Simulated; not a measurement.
# O4Se4, r2SCAN: a self-consistent calculation at fixed positions

Program: an electronic-structure code (development build), plane waves with its own PAW datasets. The cell is a known structure type with other elements put in, at an estimated volume. It was generated, and needn't be a real material.

## Input

Lengths are in Å, energies in eV and positions fractional. Keys for the starting density, mixing and convergence are left out.

```yaml
crystal:
  lattice:
    - [1.718203, 2.976013, 0.0]
    - [-1.718203, 2.976013, 0.0]
    - [0.0, 0.0, 14.85754]
  atoms:
    - { symbol: O, position: [0.33333, 0.33334, 0.17] }
    - { symbol: O, position: [0.66666, 0.66667, 0.67] }
    - { symbol: O, position: [0.33333, 0.33334, 0.33] }
    - { symbol: O, position: [0.66667, 0.66667, 0.83] }
    - { symbol: Se, position: [0.33333, 0.33334, 0.6] }
    - { symbol: Se, position: [0.66666, 0.66667, 0.1] }
    - { symbol: Se, position: [0.33333, 0.33334, 0.9] }
    - { symbol: Se, position: [0.66667, 0.66667, 0.4] }
kpoints:
  mp_grid: { grid: [6, 6, 2], shift: [0.0, 0.0, 0.5] }
magnetization:
  spin_polarized: false
scf:
  occupations: { method: fermi_dirac }
  lower_state_search: "off"
hamiltonian:
  pseudopotentials: { kind: paw }
  xc: r2scan
basis:
  ecutwfc: 500
```

## Result

- Free energy: -24168.6377 eV per cell, -3021.0797 eV per atom (its zero depends on the PAW datasets)
- Energy extrapolated to zero smearing: -24168.5270 eV per cell
- Valence electrons: 88
- k-points at the start of the run: 7
- Spin: not polarised

Electrons near each atom are the smooth valence density's integral over a sphere (radii in Å: O 0.95, Se 1.40). The spheres may overlap, only waves up to 11 Å⁻¹ are summed, and the values aren't ionic charges.

| Atom | Electrons |
|---|---|
| O 1 | 5.35 |
| O 2 | 5.35 |
| O 3 | 5.35 |
| O 4 | 5.35 |
| Se 5 | 14.54 |
| Se 6 | 14.54 |
| Se 7 | 14.54 |
| Se 8 | 14.54 |

Long-wave Fourier components of the smooth valence density, as its integral over the cell times exp(-iG·r), in electrons:

| h k l | d, Å | Re | Im |
|---|---|---|---|
| 0 0 2 | 7.429 | 5.89 | 0.00 |
| 0 0 4 | 3.714 | -46.8 | 0.00 |
| 0 1 0 | 2.976 | -30.0 | 0.00 |
| 1 0 0 | 2.976 | -30.0 | 0.00 |
| 1 1 0 | 2.976 | -30.0 | 0.00 |
| 0 1 1 | 2.918 | 8.49 | 0.00 |
| 0 1 -1 | 2.918 | -8.49 | 0.00 |
| 1 0 1 | 2.918 | 8.49 | 0.00 |
| 1 0 -1 | 2.918 | -8.49 | 0.00 |
| 1 1 1 | 2.918 | -8.49 | 0.00 |
| 1 1 -1 | 2.918 | 8.49 | 0.00 |
| 1 0 2 | 2.763 | -1.92 | 0.00 |
| 1 0 -2 | 2.763 | -1.92 | 0.00 |
| 0 1 2 | 2.763 | -1.92 | 0.00 |

This state isn't known to be the ground state.
